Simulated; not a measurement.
# Tl2O2Cl2, a composed functional: a self-consistent calculation at fixed positions

Program: an electronic-structure code (development build), plane waves with its own PAW datasets. The cell is disordered. It was generated, and needn't be a real material.

## Input

Lengths are in Å, energies in eV and positions fractional. Keys for the starting density, mixing and convergence are left out.

```yaml
crystal:
  lattice:
    - [5.251074, -0.251951, 0.731352]
    - [-0.204938, 4.076157, 0.399825]
    - [-0.989156, 0.140832, 5.277778]
  atoms:
    - { symbol: Tl, position: [0.16317, 0.043182, 0.17983] }
    - { symbol: Tl, position: [0.885537, 0.62788, 0.759624] }
    - { symbol: O, position: [0.528094, 0.135203, 0.849642] }
    - { symbol: O, position: [0.436607, 0.637976, 0.977533] }
    - { symbol: Cl, position: [0.736543, 0.409431, 0.274298] }
    - { symbol: Cl, position: [0.349834, 0.503287, 0.530429] }
kpoints:
  mp_grid: { grid: [4, 5, 4], shift: [0.0, 0.0, 0.0] }
magnetization:
  spin_polarized: false
scf:
  occupations: { method: fermi_dirac }
  lower_state_search: "off"
hamiltonian:
  pseudopotentials: { kind: paw }
  xc: { exchange: rpw86, correlation: lda }
basis:
  ecutwfc: 420
```

## Result

- Free energy: -26627.1560 eV per cell, -4437.8593 eV per atom (its zero depends on the PAW datasets)
- Energy extrapolated to zero smearing: -26627.0775 eV per cell
- Valence electrons: 52
- k-points at the start of the run: 42
- Spin: not polarised

Electrons near each atom are the smooth valence density's integral over a sphere (radii in Å: Tl 1.40, O 0.95, Cl 1.28). The spheres may overlap, only waves up to 11 Å⁻¹ are summed, and the values aren't ionic charges.

| Atom | Electrons |
|---|---|
| Tl 1 | 11.16 |
| Tl 2 | 11.18 |
| O 3 | 5.30 |
| O 4 | 5.31 |
| Cl 5 | 6.18 |
| Cl 6 | 6.17 |

Long-wave Fourier components of the smooth valence density, as its integral over the cell times exp(-iG·r), in electrons:

| h k l | d, Å | Re | Im |
|---|---|---|---|
| 0 0 1 | 5.321 | 7.25 | 1.67 |
| 1 0 0 | 5.286 | -1.15 | -2.09 |
| 0 1 0 | 4.053 | -6.33 | 1.63 |
| 1 0 -1 | 3.823 | 4.94 | 1.17 |
| 1 0 1 | 3.682 | -9.63 | -3.57 |
| 0 1 1 | 3.443 | -1.14 | -6.29 |
| 1 -1 0 | 3.344 | 3.25 | -11.6 |
| 1 1 0 | 3.102 | 0.88 | -4.37 |
| 0 1 -1 | 3.043 | 11.9 | 7.78 |
| 1 -1 -1 | 3.012 | -0.90 | 3.21 |
| 1 1 1 | 2.773 | -10.9 | -15.0 |
| 1 -1 1 | 2.680 | 0.64 | -6.87 |
| 0 0 2 | 2.661 | -7.25 | 0.77 |
| 2 0 0 | 2.643 | 0.71 | 4.31 |

This state isn't known to be the ground state.
